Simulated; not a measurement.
# Y2F2O2, LDA: a self-consistent calculation at fixed positions

Program: an electronic-structure code (development build), plane waves with its own PAW datasets. The cell is a slab in vacuum. It was generated, and needn't be a real material.

## Input

Lengths are in Å, energies in eV and positions fractional. Keys for the starting density, mixing and convergence are left out.

```yaml
crystal:
  lattice:
    - [3.868173, 0.0, 0.0]
    - [-0.043135, 6.881937, 0.0]
    - [0.0, 0.0, 18.75627548]
  atoms:
    - { symbol: "Y", position: [0.017416, 0.651316, 0.49615404] }
    - { symbol: "Y", position: [0.492579, 0.181551, 0.50138009] }
    - { symbol: F, position: [0.993539, 0.989621, 0.53789346] }
    - { symbol: F, position: [0.50106, 0.834375, 0.45357983] }
    - { symbol: O, position: [0.989426, 0.310354, 0.45378272] }
    - { symbol: O, position: [0.518018, 0.525106, 0.54642017] }
kpoints:
  mp_grid: { grid: [5, 3, 1], shift: [0.5, 0.5, 0.0] }
magnetization:
  spin_polarized: false
scf:
  occupations: { method: fermi_dirac }
hamiltonian:
  pseudopotentials: { kind: paw }
  xc: lda
basis:
  ecutwfc: 420
efield:
  axis: 3
  dipole_correction: true
```

## Result

- Free energy: -10197.7413 eV per cell, -1699.6235 eV per atom (its zero depends on the PAW datasets)
- Energy extrapolated to zero smearing: -10197.7413 eV per cell
- Valence electrons: 48
- k-points at the start of the run: 8
- Spin: not polarised

Electrons near each atom are the smooth valence density's integral over a sphere (radii in Å: Y 1.40, F 0.96, O 0.95). The spheres may overlap, only waves up to 11 Å⁻¹ are summed, and the values aren't ionic charges.

| Atom | Electrons |
|---|---|
| Y 1 | 8.72 |
| Y 2 | 8.72 |
| F 3 | 6.68 |
| F 4 | 6.67 |
| O 5 | 5.56 |
| O 6 | 5.55 |

Long-wave Fourier components of the smooth valence density, as its integral over the cell times exp(-iG·r), in electrons:

| h k l | d, Å | Re | Im |
|---|---|---|---|
| 0 0 1 | 18.756 | -46.3 | -0.52 |
| 0 0 2 | 9.378 | 41.4 | 0.93 |
| 0 1 0 | 6.882 | 0.57 | 0.84 |
| 0 1 1 | 6.461 | -0.74 | -1.14 |
| 0 1 -1 | 6.461 | -0.51 | -0.43 |
| 0 0 3 | 6.252 | -34.2 | -1.15 |
| 0 1 2 | 5.548 | 0.91 | 1.22 |
| 0 1 -2 | 5.548 | 0.58 | 0.05 |
| 0 0 4 | 4.689 | 25.8 | 1.14 |
| 0 1 3 | 4.628 | -0.98 | -0.99 |
| 0 1 -3 | 4.628 | -0.74 | 0.23 |
| 0 1 4 | 3.875 | 0.88 | 0.45 |
| 0 1 -4 | 3.875 | 0.90 | -0.36 |
| 1 0 0 | 3.868 | -0.01 | 0.22 |

This state isn't known to be the ground state.
